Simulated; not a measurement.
# In4Tl4Ca2, a composed functional: a self-consistent calculation at fixed positions

Program: an electronic-structure code (development build), plane waves with its own PAW datasets. The cell is a known structure type with other elements put in, then strained and with its atoms displaced. It was generated, and needn't be a real material.

## Input

Lengths are in Å, energies in eV and positions fractional. Keys for the starting density, mixing and convergence are left out.

```yaml
crystal:
  lattice:
    - [4.542738, -0.103264, -0.01071]
    - [-2.360798, 3.881827, -0.061258]
    - [-0.045764, -0.328683, 19.064988]
  atoms:
    - { symbol: In, position: [0.28595, 0.643784, 0.174053] }
    - { symbol: In, position: [0.687252, 0.408825, 0.676016] }
    - { symbol: In, position: [0.391589, 0.704923, 0.321061] }
    - { symbol: In, position: [0.686253, 0.348946, 0.836597] }
    - { symbol: Tl, position: [0.338963, 0.615999, 0.594159] }
    - { symbol: Tl, position: [0.678236, 0.311675, 0.085267] }
    - { symbol: Tl, position: [0.329534, 0.702387, 0.905554] }
    - { symbol: Tl, position: [0.604652, 0.320366, 0.401557] }
    - { symbol: Ca, position: [0.010815, 0.987162, 0.99695] }
    - { symbol: Ca, position: [0.046152, 0.108231, 0.507674] }
kpoints:
  mp_grid: { grid: [5, 5, 1], shift: [0.5, 0.5, 0.5] }
magnetization:
  spin_polarized: false
scf:
  occupations: { method: gaussian, width: 0.147 }
  lower_state_search: "off"
hamiltonian:
  pseudopotentials: { kind: paw }
  xc: { exchange: { rpw86: 0.31, slater: 0.69 }, correlation: pbe }
basis:
  ecutwfc: 420
```

## Result

- Free energy: -70254.8575 eV per cell, -7025.4858 eV per atom (its zero depends on the PAW datasets)
- Energy extrapolated to zero smearing: -70254.8179 eV per cell
- Valence electrons: 124
- k-points at the start of the run: 13
- Spin: not polarised

Electrons near each atom are the smooth valence density's integral over a sphere (radii in Å: In 1.40, Tl 1.40, Ca 1.40). The spheres may overlap, only waves up to 11 Å⁻¹ are summed, and the values aren't ionic charges.

| Atom | Electrons |
|---|---|
| In 1 | 11.37 |
| In 2 | 11.36 |
| In 3 | 11.40 |
| In 4 | 11.41 |
| Tl 5 | 11.44 |
| Tl 6 | 11.35 |
| Tl 7 | 11.41 |
| Tl 8 | 11.33 |
| Ca 9 | 8.46 |
| Ca 10 | 8.55 |

Long-wave Fourier components of the smooth valence density, as its integral over the cell times exp(-iG·r), in electrons:

| h k l | d, Å | Re | Im |
|---|---|---|---|
| 0 0 1 | 19.056 | 1.82 | 0.48 |
| 0 0 2 | 9.528 | 9.63 | 0.88 |
| 0 0 3 | 6.352 | 2.37 | 4.54 |
| 0 0 4 | 4.764 | -26.4 | -2.08 |
| 1 -1 0 | 3.985 | -18.3 | 0.16 |
| 1 -1 1 | 3.911 | 2.26 | -1.50 |
| 1 -1 -1 | 3.891 | -21.7 | -7.54 |
| 1 0 0 | 3.827 | -22.2 | -2.06 |
| 0 1 0 | 3.825 | -25.0 | -1.92 |
| 0 0 5 | 3.811 | -2.74 | -1.22 |
| 0 1 -1 | 3.776 | -4.51 | 9.00 |
| 1 0 -1 | 3.768 | 16.8 | -0.88 |
| 1 0 1 | 3.736 | -7.30 | 5.99 |
| 0 1 1 | 3.726 | 12.6 | -0.70 |

This state isn't known to be the ground state.
